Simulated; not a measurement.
# Fe2, PBE: a self-consistent calculation at fixed positions

Program: an electronic-structure code (development build), plane waves with its own PAW datasets. The cell is a known structure type with other elements put in, at an estimated volume. It was generated, and needn't be a real material.

## Input

Lengths are in Å, energies in eV and positions fractional. Keys for the starting density, mixing and convergence are left out.

```yaml
crystal:
  lattice:
    - [2.48268563, 0.0, 0.0]
    - [0.0, 2.48268563, 0.0]
    - [0.0, 0.0, 3.51104769]
  atoms:
    - { symbol: Fe, position: [0.0, 0.0, 0.0], spin: 2.53, spin_axis: [0.0, 0.0, 1.0] }
    - { symbol: Fe, position: [0.5, 0.5, 0.5], spin: 2.53, spin_axis: [0.70729, 0.0, -0.70692] }
kpoints:
  mp_grid: { grid: [7, 7, 5], shift: [0.0, 0.0, 0.0] }
magnetization:
  noncollinear: true
  spin_orbit: false
scf:
  occupations: { method: fermi_dirac }
hamiltonian:
  pseudopotentials: { kind: paw }
  xc: pbe
basis:
  ecutwfc: 420
```

## Result

The moments were held by a constraint that the input above leaves out: spin_locking {"lock_directions": true}.

- Free energy: -8960.7984 eV per cell, -4480.3992 eV per atom (its zero depends on the PAW datasets)
- Energy extrapolated to zero smearing: -8960.7471 eV per cell
- Valence electrons: 32
- k-points at the start of the run: 30
- Spin: spinor wavefunctions
- Total spin moment of the cell: about (1.0, 0.0, 0.4) μB

Electrons near each atom are the smooth valence density's integral over a sphere (radii in Å: Fe 1.40). The spheres may overlap, only waves up to 11 Å⁻¹ are summed, and the values aren't ionic charges. The spin moments are the program's own, under a smooth weight round each atom that overlaps its neighbours', so an atom can show some of a neighbour's spin and they needn't add up to the total.

| Atom | Electrons | Spin moment (x, y, z), μB |
|---|---|---|
| Fe 1 | 16.23 | 0.03, 0.00, 1.36 |
| Fe 2 | 16.23 | 0.98, 0.00, -0.94 |

Long-wave Fourier components of the smooth valence density, as its integral over the cell times exp(-iG·r), in electrons:

| h k l | d, Å | Re | Im |
|---|---|---|---|
| 0 1 1 | 2.027 | 16.9 | 0.00 |
| 0 1 -1 | 2.027 | 16.9 | 0.00 |
| 1 0 1 | 2.027 | 16.9 | 0.00 |
| 1 0 -1 | 2.027 | 16.9 | 0.00 |
| 0 0 2 | 1.756 | 14.5 | 0.00 |
| 1 1 0 | 1.756 | 14.5 | 0.00 |
| 1 -1 0 | 1.756 | 14.5 | 0.00 |
| 1 1 2 | 1.241 | 8.51 | 0.00 |
| 1 1 -2 | 1.241 | 8.51 | 0.00 |
| 1 -1 2 | 1.241 | 8.51 | 0.00 |
| 1 -1 -2 | 1.241 | 8.51 | 0.00 |
| 0 2 0 | 1.241 | 8.56 | 0.00 |
| 2 0 0 | 1.241 | 8.56 | 0.00 |
| 0 1 3 | 1.059 | 5.80 | 0.00 |
